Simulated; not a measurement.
# K4H4, r2SCAN: a self-consistent calculation at fixed positions

Program: an electronic-structure code (development build), plane waves with its own PAW datasets. The cell is disordered. It was generated, and needn't be a real material.

## Input

Lengths are in Å, energies in eV and positions fractional. Keys for the starting density, mixing and convergence are left out.

```yaml
crystal:
  lattice:
    - [5.550347, 0.191143, 1.125355]
    - [-0.328286, 6.11638, -0.173462]
    - [0.894853, -0.803195, 6.226728]
  atoms:
    - { symbol: K, position: [0.407216, 0.994444, 0.867041] }
    - { symbol: K, position: [0.934415, 0.387031, 0.781901] }
    - { symbol: K, position: [0.751298, 0.126576, 0.295365] }
    - { symbol: K, position: [0.236752, 0.548635, 0.214878] }
    - { symbol: H, position: [0.942916, 0.82405, 0.546783] }
    - { symbol: H, position: [0.197229, 0.932262, 0.468809] }
    - { symbol: H, position: [0.27671, 0.216833, 0.409097] }
    - { symbol: H, position: [0.452827, 0.818969, 0.445898] }
kpoints:
  mp_grid: { grid: [4, 3, 3], shift: [0.5, 0.0, 0.0] }
magnetization:
  spin_polarized: false
scf:
  occupations: { method: fermi_dirac }
  lower_state_search: "off"
hamiltonian:
  pseudopotentials: { kind: paw }
  xc: r2scan
basis:
  ecutwfc: 500
```

## Result

- Free energy: -6230.8771 eV per cell, -778.8596 eV per atom (its zero depends on the PAW datasets)
- Energy extrapolated to zero smearing: -6230.8540 eV per cell
- Valence electrons: 40
- k-points at the start of the run: 18
- Spin: not polarised

Electrons near each atom are the smooth valence density's integral over a sphere (radii in Å: K 1.40, H 0.66). The spheres may overlap, only waves up to 11 Å⁻¹ are summed, and the values aren't ionic charges.

| Atom | Electrons |
|---|---|
| K 1 | 7.83 |
| K 2 | 7.84 |
| K 3 | 7.84 |
| K 4 | 7.87 |
| H 5 | 0.56 |
| H 6 | 0.46 |
| H 7 | 0.60 |
| H 8 | 0.58 |

Long-wave Fourier components of the smooth valence density, as its integral over the cell times exp(-iG·r), in electrons:

| h k l | d, Å | Re | Im |
|---|---|---|---|
| 0 1 0 | 6.044 | 1.76 | -6.43 |
| 0 0 1 | 5.909 | 2.21 | -2.38 |
| 1 0 0 | 5.349 | 1.24 | -2.86 |
| 1 0 1 | 4.837 | -3.40 | -1.82 |
| 0 1 -1 | 4.618 | -2.04 | -1.59 |
| 1 1 0 | 4.068 | -2.43 | 0.64 |
| 1 -1 1 | 3.987 | 5.68 | -4.08 |
| 1 -1 0 | 3.945 | -16.7 | 7.62 |
| 0 1 1 | 3.918 | -0.05 | 1.11 |
| 1 1 1 | 3.596 | 12.1 | -13.3 |
| 1 0 -1 | 3.441 | -1.27 | -4.65 |
| 1 1 -1 | 3.150 | -18.6 | 7.30 |
| 1 0 2 | 3.045 | -5.84 | -5.62 |
| 0 2 0 | 3.022 | 8.51 | -1.26 |

This state isn't known to be the ground state.
